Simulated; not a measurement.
# O4I2Bi2Ba2, PBE: a self-consistent calculation at fixed positions

Program: an electronic-structure code (development build), plane waves with its own PAW datasets. The cell matches entry 1533337 of the Crystallography Open Database, at 1.000 times its volume per atom.

## Input

Lengths are in Å, energies in eV and positions fractional. Keys for the starting density, mixing and convergence are left out.

```yaml
crystal:
  lattice:
    - [6.049699, 0.0, 0.0]
    - [3.02485, -7.011779, 0.0]
    - [0.0, 0.0, -5.821681]
  atoms:
    - { symbol: O, position: [0.251, 0.0, 0.0] }
    - { symbol: O, position: [0.749, 0.0, 0.5] }
    - { symbol: O, position: [0.749, 0.0, 0.0] }
    - { symbol: O, position: [0.251, 0.0, 0.5] }
    - { symbol: I, position: [0.748, 0.504, 0.75] }
    - { symbol: I, position: [0.252, 0.496, 0.25] }
    - { symbol: Bi, position: [0.0689, 0.8622, 0.75] }
    - { symbol: Bi, position: [0.9311, 0.1378, 0.25] }
    - { symbol: Ba, position: [0.3971, 0.2058, 0.75] }
    - { symbol: Ba, position: [0.6029, 0.7942, 0.25] }
kpoints:
  mp_grid: { grid: [3, 3, 3], shift: [0.0, 0.0, 0.0] }
magnetization:
  spin_polarized: false
scf:
  occupations: { method: fermi_dirac }
  lower_state_search: "off"
hamiltonian:
  pseudopotentials: { kind: paw }
  xc: pbe
basis:
  ecutwfc: 420
```

## Result

- Free energy: -53995.5506 eV per cell, -5399.5551 eV per atom (its zero depends on the PAW datasets)
- Energy extrapolated to zero smearing: -53995.5506 eV per cell
- Valence electrons: 108
- k-points at the start of the run: 8
- Spin: not polarised

Electrons near each atom are the smooth valence density's integral over a sphere (radii in Å: O 0.95, I 1.40, Bi 1.40, Ba 1.40). The spheres may overlap, only waves up to 11 Å⁻¹ are summed, and the values aren't ionic charges.

| Atom | Electrons |
|---|---|
| O 1 | 5.62 |
| O 2 | 5.62 |
| O 3 | 5.62 |
| O 4 | 5.62 |
| I 5 | 15.14 |
| I 6 | 15.14 |
| Bi 7 | 12.64 |
| Bi 8 | 12.64 |
| Ba 9 | 7.44 |
| Ba 10 | 7.44 |

Long-wave Fourier components of the smooth valence density, as the integral over the cell of the density times exp(-iG·r), in electrons:

| h k l | d, Å | Re | Im |
|---|---|---|---|
| 0 1 0 | 7.012 | 13.6 | 0.00 |
| 1 0 0 | 5.555 | 9.91 | 0.00 |
| 1 1 0 | 5.555 | 9.91 | 0.00 |
| 0 1 1 | 4.479 | -5.63 | 0.00 |
| 0 1 -1 | 4.479 | 5.63 | 0.00 |
| 1 0 1 | 4.019 | -10.2 | 0.00 |
| 1 0 -1 | 4.019 | 10.2 | 0.00 |
| 1 1 1 | 4.019 | 10.2 | 0.00 |
| 1 1 -1 | 4.019 | -10.2 | 0.00 |
| 1 2 0 | 3.699 | 9.18 | 0.00 |
| 1 -1 0 | 3.699 | 9.18 | 0.00 |
| 0 2 0 | 3.506 | 32.1 | 0.00 |
| 1 2 1 | 3.122 | -43.7 | 0.00 |
| 1 2 -1 | 3.122 | 43.7 | 0.00 |

This state isn't known to be the ground state.
